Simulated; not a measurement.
# Fe2O4Rb2, PBEsol: a self-consistent calculation at fixed positions

Program: an electronic-structure code (development build), plane waves with its own PAW datasets. The cell is a known structure type with other elements put in, then strained and with its atoms displaced. It was generated, and needn't be a real material.

## Input

Lengths are in Å, energies in eV and positions fractional. Keys for the starting density, mixing and convergence are left out.

```yaml
crystal:
  lattice:
    - [5.946802, 0.035543, 0.109524]
    - [-2.94262, 5.117623, -0.128563]
    - [0.075626, -3.498402, 5.249896]
  atoms:
    - { symbol: Fe, position: [0.392618, 0.75211, 0.137807] }
    - { symbol: Fe, position: [0.617763, 0.289178, 0.885727] }
    - { symbol: O, position: [0.463933, 0.970729, 0.493606] }
    - { symbol: O, position: [0.479434, 0.973001, 0.001076] }
    - { symbol: O, position: [0.007695, 0.516743, 0.006613] }
    - { symbol: O, position: [0.491959, 0.496724, 0.021994] }
    - { symbol: Rb, position: [0.149501, 0.27863, 0.384885] }
    - { symbol: Rb, position: [0.889516, 0.753014, 0.631107] }
kpoints:
  mp_grid: { grid: [4, 4, 4], shift: [0.5, 0.0, 0.5] }
magnetization:
  spin_polarized: false
scf:
  occupations: { method: fermi_dirac, width: 0.1128 }
  lower_state_search: "off"
hamiltonian:
  pseudopotentials: { kind: paw }
  xc: pbesol
basis:
  ecutwfc: 420
```

## Result

- Free energy: -17572.8038 eV per cell, -2196.6005 eV per atom (its zero depends on the PAW datasets)
- Energy extrapolated to zero smearing: -17572.6492 eV per cell
- Valence electrons: 74
- k-points at the start of the run: 32
- Spin: not polarised

Electrons near each atom are the smooth valence density's integral over a sphere (radii in Å: Fe 1.40, O 0.95, Rb 1.40). The spheres may overlap, only waves up to 11 Å⁻¹ are summed, and the values aren't ionic charges.

| Atom | Electrons |
|---|---|
| Fe 1 | 17.11 |
| Fe 2 | 16.65 |
| O 3 | 5.54 |
| O 4 | 5.55 |
| O 5 | 5.54 |
| O 6 | 5.83 |
| Rb 7 | 7.43 |
| Rb 8 | 7.44 |

Long-wave Fourier components of the smooth valence density, as its integral over the cell times exp(-iG·r), in electrons:

| h k l | d, Å | Re | Im |
|---|---|---|---|
| 0 0 1 | 5.196 | 21.2 | -2.20 |
| 1 0 0 | 4.935 | -23.1 | -2.87 |
| 0 1 -1 | 4.919 | -23.0 | 0.39 |
| 1 -1 0 | 4.795 | -17.9 | -1.90 |
| 1 -1 1 | 4.371 | 5.65 | 0.10 |
| 1 0 -1 | 4.275 | -1.52 | -0.78 |
| 0 1 0 | 4.231 | -4.03 | 2.78 |
| 0 1 -2 | 3.148 | -31.5 | -0.33 |
| 1 0 1 | 3.139 | -31.6 | 4.63 |
| 1 -1 -1 | 3.033 | -30.5 | -3.59 |
| 1 1 -1 | 2.982 | 30.2 | -1.73 |
| 2 -1 0 | 2.972 | 29.5 | 1.40 |
| 1 -2 1 | 2.950 | 29.1 | 5.09 |
| 1 -1 2 | 2.719 | 4.19 | -1.43 |

This state isn't known to be the ground state.
